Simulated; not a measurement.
# YO2Mn, PBE with spin-orbit coupling: a self-consistent calculation at fixed positions

Program: an electronic-structure code (development build), plane waves with its own PAW datasets. The cell is a known structure type with other elements put in, at an estimated volume. It was generated, and needn't be a real material.

## Input

Lengths are in Å, energies in eV and positions fractional. Keys for the starting density, mixing and convergence are left out.

```yaml
crystal:
  lattice:
    - [0.0, 2.88130003, 0.0]
    - [3.33036935, -1.44065002, 0.0]
    - [-0.05640153, 1.44065002, -5.49933638]
  atoms:
    - { symbol: "Y", position: [0.5, 0.5, 0.5] }
    - { symbol: O, position: [0.3334, 0.8895, 0.2227] }
    - { symbol: O, position: [0.6666, 0.1105, 0.7773] }
    - { symbol: Mn, position: [0.0, 0.0, 0.0], spin: 4.5, spin_axis: [-0.95639, 0.28764, 0.05081] }
kpoints:
  mp_grid: { grid: [7, 5, 4], shift: [0.5, 0.0, 0.5] }
magnetization:
  noncollinear: true
  spin_orbit: true
scf:
  occupations: { method: gaussian, width: 0.0666 }
hamiltonian:
  pseudopotentials: { kind: paw_fr }
  xc: pbe
basis:
  ecutwfc: 420
```

## Result

- Free energy: -8885.6211 eV per cell, -2221.4053 eV per atom (its zero depends on the PAW datasets)
- Energy extrapolated to zero smearing: -8885.6187 eV per cell
- Valence electrons: 38
- k-points at the start of the run: 70
- Spin: spinor wavefunctions
- Total spin moment of the cell: about (-1.0, 0.4, -3.2) μB

Electrons near each atom are the smooth valence density's integral over a sphere (radii in Å: Y 1.40, O 0.95, Mn 1.40). The spheres may overlap, only waves up to 11 Å⁻¹ are summed, and the values aren't ionic charges. The spin moments are the program's own, under a smooth weight round each atom that overlaps its neighbours', so an atom can show some of a neighbour's spin and they needn't add up to the total.

| Atom | Electrons | Spin moment (x, y, z), μB |
|---|---|---|
| Y 1 | 9.07 | 0.00, 0.00, -0.01 |
| O 2 | 5.72 | -0.10, 0.04, -0.34 |
| O 3 | 5.72 | -0.10, 0.04, -0.34 |
| Mn 4 | 15.12 | -0.86, 0.33, -2.81 |

Long-wave Fourier components of the smooth valence density, as its integral over the cell times exp(-iG·r), in electrons:

| h k l | d, Å | Re | Im |
|---|---|---|---|
| 0 0 1 | 5.499 | 6.59 | 0.00 |
| 0 1 0 | 3.330 | 12.2 | 0.00 |
| 0 1 -1 | 2.862 | 10.8 | 0.00 |
| 0 1 1 | 2.836 | 21.5 | 0.00 |
| 0 0 2 | 2.750 | 6.70 | 0.00 |
| 1 -1 1 | 2.574 | 1.17 | 0.00 |
| 1 0 0 | 2.574 | 1.17 | 0.00 |
| 1 -1 0 | 2.569 | 6.13 | 0.00 |
| 1 0 1 | 2.569 | 6.12 | 0.00 |
| 1 -1 2 | 2.149 | 16.5 | 0.00 |
| 1 0 -1 | 2.149 | 16.5 | 0.00 |
| 1 0 2 | 2.141 | 6.08 | 0.00 |
| 1 -1 -1 | 2.141 | 6.07 | 0.00 |
| 0 1 -2 | 2.131 | -1.45 | 0.00 |

This state isn't known to be the ground state.
